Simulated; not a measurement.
# SCa2, a composed functional: a self-consistent calculation at fixed positions

Program: an electronic-structure code (development build), plane waves with its own PAW datasets. The cell is a known structure type with other elements put in, then strained and with its atoms displaced. It was generated, and needn't be a real material.

## Input

Lengths are in Å, energies in eV and positions fractional. Keys for the starting density, mixing and convergence are left out.

```yaml
crystal:
  lattice:
    - [-0.09965, 3.300887, 3.346849]
    - [3.381185, -0.068762, 3.315961]
    - [3.410148, 3.298962, -0.097725]
  atoms:
    - { symbol: S, position: [0.004377, 0.999011, 0.951745] }
    - { symbol: Ca, position: [0.265725, 0.234199, 0.238215] }
    - { symbol: Ca, position: [0.79302, 0.742559, 0.733882] }
kpoints:
  mp_grid: { grid: [5, 5, 5], shift: [0.5, 0.5, 0.0] }
magnetization:
  spin_polarized: false
scf:
  occupations: { method: cold, width: 0.0291 }
  lower_state_search: "off"
hamiltonian:
  pseudopotentials: { kind: paw }
  xc: { exchange: { rpbe: 0.85, pbe: 0.15 }, correlation: pbesol }
basis:
  ecutwfc: 420
```

## Result

- Free energy: -4558.2934 eV per cell, -1519.4311 eV per atom (its zero depends on the PAW datasets)
- Energy extrapolated to zero smearing: -4558.2933 eV per cell
- Valence electrons: 26
- k-points at the start of the run: 63
- Spin: not polarised

Electrons near each atom are the smooth valence density's integral over a sphere (radii in Å: S 1.32, Ca 1.40). The spheres may overlap, only waves up to 11 Å⁻¹ are summed, and the values aren't ionic charges.

| Atom | Electrons |
|---|---|
| S 1 | 5.41 |
| Ca 2 | 8.48 |
| Ca 3 | 8.52 |

Long-wave Fourier components of the smooth valence density, as its integral over the cell times exp(-iG·r), in electrons:

| h k l | d, Å | Re | Im |
|---|---|---|---|
| 1 0 0 | 3.958 | 4.85 | -0.29 |
| 0 0 1 | 3.956 | 3.33 | 1.11 |
| 0 1 0 | 3.914 | 4.01 | 0.05 |
| 1 1 1 | 3.808 | 2.06 | 1.04 |
| 0 1 1 | 3.443 | -8.98 | -0.91 |
| 1 1 0 | 3.378 | -8.71 | 1.29 |
| 1 0 1 | 3.333 | -8.85 | 2.12 |
| 1 0 -1 | 2.458 | 10.7 | -3.09 |
| 1 -1 0 | 2.421 | 10.6 | -2.41 |
| 0 1 -1 | 2.397 | 10.7 | -0.62 |
| 1 1 2 | 2.370 | 10.2 | 1.45 |
| 1 2 1 | 2.367 | 10.4 | 0.90 |
| 2 1 1 | 2.349 | 10.1 | -1.42 |
| 1 -1 -1 | 2.097 | 0.35 | -0.15 |

This state isn't known to be the ground state.
